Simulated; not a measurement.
# OsO2K2Cl4, PBE: a self-consistent calculation at fixed positions

Program: an electronic-structure code (development build), plane waves with its own PAW datasets. The cell is strained, with displaced atoms. It was generated, and needn't be a real material.

## Input

Lengths are in Å, energies in eV and positions fractional. Keys for the starting density, mixing and convergence are left out.

```yaml
crystal:
  lattice:
    - [-3.513683, 3.527704, 4.444845]
    - [3.514428, -3.507691, 4.429452]
    - [3.507438, 3.501446, -4.428857]
  atoms:
    - { symbol: Os, position: [0.995182, 0.974548, 0.000387] }
    - { symbol: O, position: [0.212952, 0.18127, 0.981727] }
    - { symbol: O, position: [0.810384, 0.762932, 0.008738] }
    - { symbol: K, position: [0.74276, 0.242179, 0.488649] }
    - { symbol: K, position: [0.245655, 0.767431, 0.492348] }
    - { symbol: Cl, position: [0.214509, 0.218996, 0.445197] }
    - { symbol: Cl, position: [0.221363, 0.768144, 0.007574] }
    - { symbol: Cl, position: [0.803428, 0.800369, 0.55848] }
    - { symbol: Cl, position: [0.784489, 0.228286, 0.983713] }
kpoints:
  mp_grid: { grid: [3, 3, 4], shift: [0.5, 0.0, 0.5] }
magnetization:
  spin_polarized: false
scf:
  occupations: { method: gaussian, width: 0.0135 }
  lower_state_search: "off"
hamiltonian:
  pseudopotentials: { kind: paw }
  xc: pbe
basis:
  ecutwfc: 420
```

## Result

- Free energy: -19917.5431 eV per cell, -2213.0603 eV per atom (its zero depends on the PAW datasets)
- Energy extrapolated to zero smearing: -19917.5431 eV per cell
- Valence electrons: 74
- k-points at the start of the run: 18
- Spin: not polarised

Electrons near each atom are the smooth valence density's integral over a sphere (radii in Å: Os 1.40, O 0.95, K 1.40, Cl 1.28). The spheres may overlap, only waves up to 11 Å⁻¹ are summed, and the values aren't ionic charges.

| Atom | Electrons |
|---|---|
| Os 1 | 15.70 |
| O 2 | 5.47 |
| O 3 | 5.58 |
| K 4 | 7.80 |
| K 5 | 7.80 |
| Cl 6 | 6.38 |
| Cl 7 | 6.44 |
| Cl 8 | 6.38 |
| Cl 9 | 6.30 |

Long-wave Fourier components of the smooth valence density, as its integral over the cell times exp(-iG·r), in electrons:

| h k l | d, Å | Re | Im |
|---|---|---|---|
| 1 0 0 | 5.522 | 21.6 | -0.13 |
| 0 1 0 | 5.507 | 21.1 | 2.27 |
| 1 0 -1 | 5.506 | 19.4 | -0.07 |
| 0 1 -1 | 5.498 | 15.4 | 2.27 |
| 1 -1 0 | 4.972 | 9.71 | -4.88 |
| 0 0 1 | 4.963 | 10.2 | -0.12 |
| 1 1 -1 | 4.437 | 9.52 | 0.89 |
| 1 -1 1 | 3.514 | 14.6 | -1.92 |
| 1 -1 -1 | 3.511 | 14.9 | -3.55 |
| 2 0 -1 | 3.316 | 13.3 | 1.84 |
| 1 1 0 | 3.313 | 13.6 | 1.83 |
| 0 2 -1 | 3.305 | 11.8 | -1.71 |
| 1 1 -2 | 3.303 | 11.6 | 0.56 |
| 2 -1 0 | 2.968 | 9.48 | -1.83 |

This state isn't known to be the ground state.
